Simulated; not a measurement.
# LaO6Ba2Co, PBE: a self-consistent calculation at fixed positions

Program: an electronic-structure code (development build), plane waves with its own PAW datasets. The cell is a known structure type with other elements put in, then strained and with its atoms displaced. It was generated, and needn't be a real material.

## Input

Lengths are in Å, energies in eV and positions fractional. Keys for the starting density, mixing and convergence are left out.

```yaml
crystal:
  lattice:
    - [2.861617, 2.939109, 3.944192]
    - [2.85205, -3.015978, 4.022108]
    - [5.805233, 0.01256, -0.03127]
  atoms:
    - { symbol: La, position: [0.499753, 0.507909, 0.988891] }
    - { symbol: O, position: [0.220486, 0.731021, 0.289631] }
    - { symbol: O, position: [0.786461, 0.262999, 0.712152] }
    - { symbol: O, position: [0.811932, 0.256083, 0.226216] }
    - { symbol: O, position: [0.213085, 0.761416, 0.762543] }
    - { symbol: Ba, position: [0.73484, 0.730092, 0.281731] }
    - { symbol: Ba, position: [0.241448, 0.263992, 0.742201] }
    - { symbol: Co, position: [0.008794, 0.000967, 0.515715] }
    - { symbol: O, position: [0.260917, 0.176903, 0.285107] }
    - { symbol: O, position: [0.739489, 0.827082, 0.708753] }
kpoints:
  mp_grid: { grid: [4, 4, 4], shift: [0.5, 0.5, 0.5] }
magnetization:
  spin_polarized: false
scf:
  occupations: { method: fermi_dirac, width: 0.082 }
  lower_state_search: "off"
hamiltonian:
  pseudopotentials: { kind: paw }
  xc: pbe
basis:
  ecutwfc: 420
```

## Result

- Free energy: -26685.8338 eV per cell, -2668.5834 eV per atom (its zero depends on the PAW datasets)
- Energy extrapolated to zero smearing: -26685.7081 eV per cell
- Valence electrons: 84
- k-points at the start of the run: 32
- Spin: not polarised

Electrons near each atom are the smooth valence density's integral over a sphere (radii in Å: La 1.40, O 0.95, Ba 1.40, Co 1.39). The spheres may overlap, only waves up to 11 Å⁻¹ are summed, and the values aren't ionic charges.

| Atom | Electrons |
|---|---|
| La 1 | 8.78 |
| O 2 | 5.64 |
| O 3 | 5.68 |
| O 4 | 5.61 |
| O 5 | 5.69 |
| Ba 6 | 7.43 |
| Ba 7 | 7.43 |
| Co 8 | 18.10 |
| O 9 | 5.69 |
| O 10 | 5.67 |

Long-wave Fourier components of the smooth valence density, as its integral over the cell times exp(-iG·r), in electrons:

| h k l | d, Å | Re | Im |
|---|---|---|---|
| 0 1 0 | 4.832 | 10.2 | 0.15 |
| 0 0 1 | 4.735 | -13.0 | 2.02 |
| 1 0 0 | 4.721 | 12.1 | -1.12 |
| 1 1 1 | 4.660 | -10.4 | 2.56 |
| 1 0 1 | 4.163 | -19.4 | 1.35 |
| 0 1 1 | 4.149 | -19.5 | 0.99 |
| 1 1 0 | 3.998 | 19.8 | -3.34 |
| 1 -1 0 | 2.977 | 13.3 | 0.64 |
| 0 1 -1 | 2.926 | -15.2 | -2.49 |
| 1 1 2 | 2.902 | 13.2 | -2.22 |
| 1 2 1 | 2.886 | -15.0 | 3.25 |
| 1 0 -1 | 2.872 | -13.5 | -0.59 |
| 2 1 1 | 2.843 | -13.8 | 0.85 |
| 1 -1 1 | 2.540 | -12.0 | 1.85 |

This state isn't known to be the ground state.
